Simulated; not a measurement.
# Ho4Ni4Ga4, a composed functional +U: a self-consistent calculation at fixed positions

Program: an electronic-structure code (development build), plane waves with its own PAW datasets. The cell is strained, with displaced atoms. It was generated, and needn't be a real material.

## Input

Lengths are in Å, energies in eV and positions fractional. Keys for the starting density, mixing and convergence are left out.

```yaml
crystal:
  lattice:
    - [6.660693, 0.003753, 0.071202]
    - [0.002356, 4.194509, 0.010559]
    - [0.076502, 0.018076, 7.181091]
  atoms:
    - { symbol: Ho, position: [0.025878, 0.24696, 0.198191] }
    - { symbol: Ho, position: [0.484655, 0.758278, 0.687155] }
    - { symbol: Ho, position: [0.521405, 0.260344, 0.299883] }
    - { symbol: Ho, position: [0.971983, 0.74744, 0.806688] }
    - { symbol: Ni, position: [0.788898, 0.253473, 0.592495] }
    - { symbol: Ni, position: [0.7058, 0.766027, 0.091424] }
    - { symbol: Ni, position: [0.30134, 0.2405, 0.911914] }
    - { symbol: Ni, position: [0.20012, 0.731577, 0.412106] }
    - { symbol: Ga, position: [0.197887, 0.263487, 0.569619] }
    - { symbol: Ga, position: [0.312546, 0.729053, 0.080072] }
    - { symbol: Ga, position: [0.703695, 0.23957, 0.936422] }
    - { symbol: Ga, position: [0.802572, 0.7527, 0.418163] }
kpoints:
  mp_grid: { grid: [3, 4, 3], shift: [0.5, 0.0, 0.0] }
magnetization:
  spin_polarized: false
scf:
  occupations: { method: fermi_dirac }
hamiltonian:
  pseudopotentials: { kind: paw }
  xc: { exchange: { b88: 0.89, slater: 0.11 }, correlation: pbe }
  hubbard:
    projectors: all-electron-ortho-atomic
    sites:
      - { species: Ho, l: f, u_eff: 6.76 }
      - { species: Ni, l: d, u_eff: 6.14 }
basis:
  ecutwfc: 420
```

## Result

- Free energy: -83696.9075 eV per cell, -6974.7423 eV per atom (its zero depends on the PAW datasets)
- Energy extrapolated to zero smearing: -83696.6425 eV per cell
- Valence electrons: 208
- k-points at the start of the run: 19
- Spin: not polarised

Electrons near each atom are the smooth valence density's integral over a sphere (radii in Å: Ho 1.40, Ni 1.38, Ga 1.40). The spheres may overlap, only waves up to 11 Å⁻¹ are summed, and the values aren't ionic charges.

| Atom | Electrons |
|---|---|
| Ho 1 | 18.98 |
| Ho 2 | 18.97 |
| Ho 3 | 19.00 |
| Ho 4 | 18.97 |
| Ni 5 | 17.91 |
| Ni 6 | 18.03 |
| Ni 7 | 17.89 |
| Ni 8 | 18.00 |
| Ga 9 | 12.37 |
| Ga 10 | 12.33 |
| Ga 11 | 12.41 |
| Ga 12 | 12.35 |

Eigenvalues of the Hubbard occupation matrices (for one spin):

- Ho 1 4f: 0.01 0.18 1.00 1.00 1.00 1.00 1.00
- Ho 2 4f: 0.01 0.19 1.00 1.00 1.00 1.00 1.00
- Ho 3 4f: 0.01 0.18 1.00 1.00 1.00 1.00 1.00
- Ho 4 4f: 0.01 0.19 1.00 1.00 1.00 1.00 1.00
- Ni 5 3d: 0.88 0.90 0.90 0.93 0.93
- Ni 6 3d: 0.88 0.89 0.91 0.92 0.93
- Ni 7 3d: 0.88 0.90 0.91 0.93 0.93
- Ni 8 3d: 0.88 0.89 0.91 0.92 0.93

Long-wave Fourier components of the smooth valence density, as its integral over the cell times exp(-iG·r), in electrons:

| h k l | d, Å | Re | Im |
|---|---|---|---|
| 0 0 1 | 7.180 | -0.17 | -2.58 |
| 1 0 0 | 6.660 | -1.26 | 1.91 |
| 1 0 1 | 4.935 | -6.74 | 1.29 |
| 1 0 -1 | 4.832 | -4.00 | 1.26 |
| 0 1 0 | 4.194 | -1.23 | -0.19 |
| 0 1 1 | 3.630 | -3.54 | 0.72 |
| 0 1 -1 | 3.614 | 11.2 | -3.28 |
| 0 0 2 | 3.590 | 2.80 | -2.17 |
| 1 1 0 | 3.551 | -2.55 | 5.02 |
| 1 -1 0 | 3.547 | 0.66 | 3.82 |
| 2 0 0 | 3.330 | -23.1 | 0.24 |
| 1 1 1 | 3.203 | -14.4 | -1.22 |
| 1 -1 1 | 3.189 | 19.5 | -2.72 |
| 1 0 2 | 3.189 | 14.8 | 2.97 |

This state isn't known to be the ground state.
